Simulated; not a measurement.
# Se4Au4, a composed functional: a self-consistent calculation at fixed positions

Program: an electronic-structure code (development build), plane waves with its own PAW datasets. The cell is strained, with displaced atoms. It was generated, and needn't be a real material.

## Input

Lengths are in Å, energies in eV and positions fractional. Keys for the starting density, mixing and convergence are left out.

```yaml
crystal:
  lattice:
    - [0.031861, 3.635786, -0.018833]
    - [6.09336, -1.765215, 0.009976]
    - [1.920374, 0.058477, -8.191027]
  atoms:
    - { symbol: Se, position: [0.359598, 0.672189, 0.295943] }
    - { symbol: Se, position: [0.623585, 0.326522, 0.70488] }
    - { symbol: Se, position: [0.416624, 0.799265, 0.694189] }
    - { symbol: Se, position: [0.572891, 0.225711, 0.303655] }
    - { symbol: Au, position: [0.454538, 0.706082, 0.023681] }
    - { symbol: Au, position: [0.610957, 0.27836, 0.987596] }
    - { symbol: Au, position: [0.938785, 0.058601, 0.698071] }
    - { symbol: Au, position: [0.946391, 0.93079, 0.335752] }
kpoints:
  mp_grid: { grid: [5, 3, 3], shift: [0.5, 0.0, 0.0] }
magnetization:
  spin_polarized: false
scf:
  occupations: { method: fermi_dirac }
  lower_state_search: "off"
hamiltonian:
  pseudopotentials: { kind: paw }
  xc: { exchange: { rpbe: 0.62, rpw86: 0.38 }, correlation: lda }
basis:
  ecutwfc: 420
```

## Result

- Free energy: -75218.7047 eV per cell, -9402.3381 eV per atom (its zero depends on the PAW datasets)
- Energy extrapolated to zero smearing: -75218.6773 eV per cell
- Valence electrons: 140
- k-points at the start of the run: 23
- Spin: not polarised

Electrons near each atom are the smooth valence density's integral over a sphere (radii in Å: Se 1.40, Au 1.40). The spheres may overlap, only waves up to 11 Å⁻¹ are summed, and the values aren't ionic charges.

| Atom | Electrons |
|---|---|
| Se 1 | 15.33 |
| Se 2 | 15.35 |
| Se 3 | 15.38 |
| Se 4 | 15.06 |
| Au 5 | 17.90 |
| Au 6 | 17.90 |
| Au 7 | 18.27 |
| Au 8 | 18.01 |

Long-wave Fourier components of the smooth valence density, as the integral over the cell of the density times exp(-iG·r), in electrons:

| h k l | d, Å | Re | Im |
|---|---|---|---|
| 0 0 1 | 8.191 | 1.81 | 0.26 |
| 0 1 0 | 5.948 | 16.2 | 0.08 |
| 0 1 1 | 5.438 | -4.98 | 2.02 |
| 0 1 -1 | 4.363 | -28.6 | -5.87 |
| 0 0 2 | 4.095 | -31.1 | 1.80 |
| 0 1 2 | 3.802 | -15.6 | 3.68 |
| 1 0 0 | 3.491 | -35.1 | 12.5 |
| 1 -1 0 | 3.462 | -7.60 | 7.24 |
| 1 0 1 | 3.304 | -28.5 | 2.83 |
| 1 -1 -1 | 3.256 | -6.54 | 3.24 |
| 1 -1 1 | 3.126 | -9.86 | -3.30 |
| 1 0 -1 | 3.126 | -11.5 | 0.08 |
| 0 1 -2 | 3.063 | -15.7 | -1.20 |
| 0 2 1 | 3.025 | -30.1 | -1.43 |

This state isn't known to be the ground state.
